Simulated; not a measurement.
# ReYO4Bi2, a composed functional: a self-consistent calculation at fixed positions

Program: an electronic-structure code (development build), plane waves with its own PAW datasets. The cell is a known structure type with other elements put in, at an estimated volume. It was generated, and needn't be a real material.

## Input

Lengths are in Å, energies in eV and positions fractional. Keys for the starting density, mixing and convergence are left out.

```yaml
crystal:
  lattice:
    - [3.749659, 0.0, 0.0]
    - [0.0, 3.749659, 0.0]
    - [0.0, 0.0, 8.864242]
  atoms:
    - { symbol: Re, position: [0.0, 0.0, 0.5] }
    - { symbol: "Y", position: [0.0, 0.0, 0.0] }
    - { symbol: O, position: [0.5, 0.0, 0.85] }
    - { symbol: O, position: [0.0, 0.5, 0.85] }
    - { symbol: O, position: [0.5, 0.0, 0.15] }
    - { symbol: O, position: [0.0, 0.5, 0.15] }
    - { symbol: Bi, position: [0.5, 0.5, 0.728] }
    - { symbol: Bi, position: [0.5, 0.5, 0.272] }
kpoints:
  mp_grid: { grid: [5, 5, 2], shift: [0.0, 0.0, 0.0] }
magnetization:
  spin_polarized: false
scf:
  occupations: { method: fermi_dirac }
  lower_state_search: "off"
hamiltonian:
  pseudopotentials: { kind: paw }
  xc: { exchange: b88, correlation: vwn5 }
basis:
  ecutwfc: 420
```

## Result

- Free energy: -42284.0386 eV per cell, -5285.5048 eV per atom (its zero depends on the PAW datasets)
- Energy extrapolated to zero smearing: -42283.8965 eV per cell
- Valence electrons: 80
- k-points at the start of the run: 12
- Spin: not polarised

Electrons near each atom are the smooth valence density's integral over a sphere (radii in Å: Re 1.40, Y 1.40, O 0.95, Bi 1.40). The spheres may overlap, only waves up to 11 Å⁻¹ are summed, and the values aren't ionic charges.

| Atom | Electrons |
|---|---|
| Re 1 | 13.23 |
| Y 2 | 9.14 |
| O 3 | 5.82 |
| O 4 | 5.82 |
| O 5 | 5.82 |
| O 6 | 5.82 |
| Bi 7 | 12.93 |
| Bi 8 | 12.93 |

Long-wave Fourier components of the smooth valence density, as its integral over the cell times exp(-iG·r), in electrons:

| h k l | d, Å | Re | Im |
|---|---|---|---|
| 0 0 1 | 8.864 | 5.92 | 0.00 |
| 0 0 2 | 4.432 | -8.54 | 0.00 |
| 0 1 0 | 3.750 | -2.40 | 0.00 |
| 1 0 0 | 3.750 | -2.40 | 0.00 |
| 0 1 1 | 3.453 | -0.63 | 0.00 |
| 0 1 -1 | 3.453 | -0.63 | 0.00 |
| 1 0 1 | 3.453 | -0.63 | 0.00 |
| 1 0 -1 | 3.453 | -0.63 | 0.00 |
| 0 0 3 | 2.955 | -13.7 | 0.00 |
| 0 1 2 | 2.863 | 27.2 | 0.00 |
| 0 1 -2 | 2.863 | 27.2 | 0.00 |
| 1 0 2 | 2.863 | 27.2 | 0.00 |
| 1 0 -2 | 2.863 | 27.2 | 0.00 |
| 1 1 0 | 2.651 | 8.59 | 0.00 |

This state isn't known to be the ground state.
